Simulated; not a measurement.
# NaH, a composed functional: a self-consistent calculation at fixed positions

Program: an electronic-structure code (development build), plane waves with its own PAW datasets. The cell is strained, with displaced atoms. It was generated, and needn't be a real material.

## Input

Lengths are in Å, energies in eV and positions fractional. Keys for the starting density, mixing and convergence are left out.

```yaml
crystal:
  lattice:
    - [0.037549, 2.585108, 2.488055]
    - [2.524575, 0.056513, 2.46909]
    - [2.520228, 2.561796, 0.06086]
  atoms:
    - { symbol: Na, position: [0.994355, 0.006867, 0.003377] }
    - { symbol: H, position: [0.495546, 0.495567, 0.503897] }
kpoints:
  mp_grid: { grid: [4, 4, 4], shift: [0, 0, 0] }
magnetization:
  spin_polarized: false
scf:
  occupations: { method: cold, width: 0.2863 }
hamiltonian:
  pseudopotentials: { kind: paw }
  xc: { exchange: pbe, correlation: pbe, exx: { coeff: 0.088 } }
basis:
  ecutwfc: 420
```

## Result

The hybrid ran on the mesh above. Its free energy and density were then corrected to a 6×6×6 mesh, by adding the change that a PBE run showed between the two meshes.

- Free energy: -1502.7824 eV per cell, -751.3912 eV per atom (its zero depends on the PAW datasets)
- Valence electrons: 10
- k-points at the start of the run: 36
- Spin: not polarised

Electrons near each atom are the smooth valence density's integral over a sphere (radii in Å: Na 1.40, H 0.66). The spheres may overlap, only waves up to 11 Å⁻¹ are summed, and the values aren't ionic charges.

| Atom | Electrons |
|---|---|
| Na 1 | 8.23 |
| H 2 | 0.61 |

Long-wave Fourier components of the smooth valence density, as its integral over the cell times exp(-iG·r), in electrons:

| h k l | d, Å | Re | Im |
|---|---|---|---|
| 1 1 1 | 2.944 | 5.80 | -0.22 |
| 1 0 0 | 2.886 | 5.77 | 0.21 |
| 0 1 0 | 2.857 | 5.75 | -0.30 |
| 0 0 1 | 2.849 | 5.75 | -0.12 |
| 1 0 1 | 2.544 | 6.88 | 0.09 |
| 0 1 1 | 2.503 | 6.80 | -0.39 |
| 1 1 0 | 2.447 | 6.72 | -0.01 |
| 1 1 2 | 1.796 | 5.22 | -0.24 |
| 2 1 1 | 1.792 | 5.22 | 0.05 |
| 1 -1 0 | 1.773 | 5.15 | 0.38 |
| 1 2 1 | 1.764 | 5.12 | -0.33 |
| 0 1 -1 | 1.736 | 5.05 | -0.09 |
| 1 0 -1 | 1.736 | 5.04 | 0.28 |
| 2 1 2 | 1.548 | 3.92 | -0.07 |

This state isn't known to be the ground state.
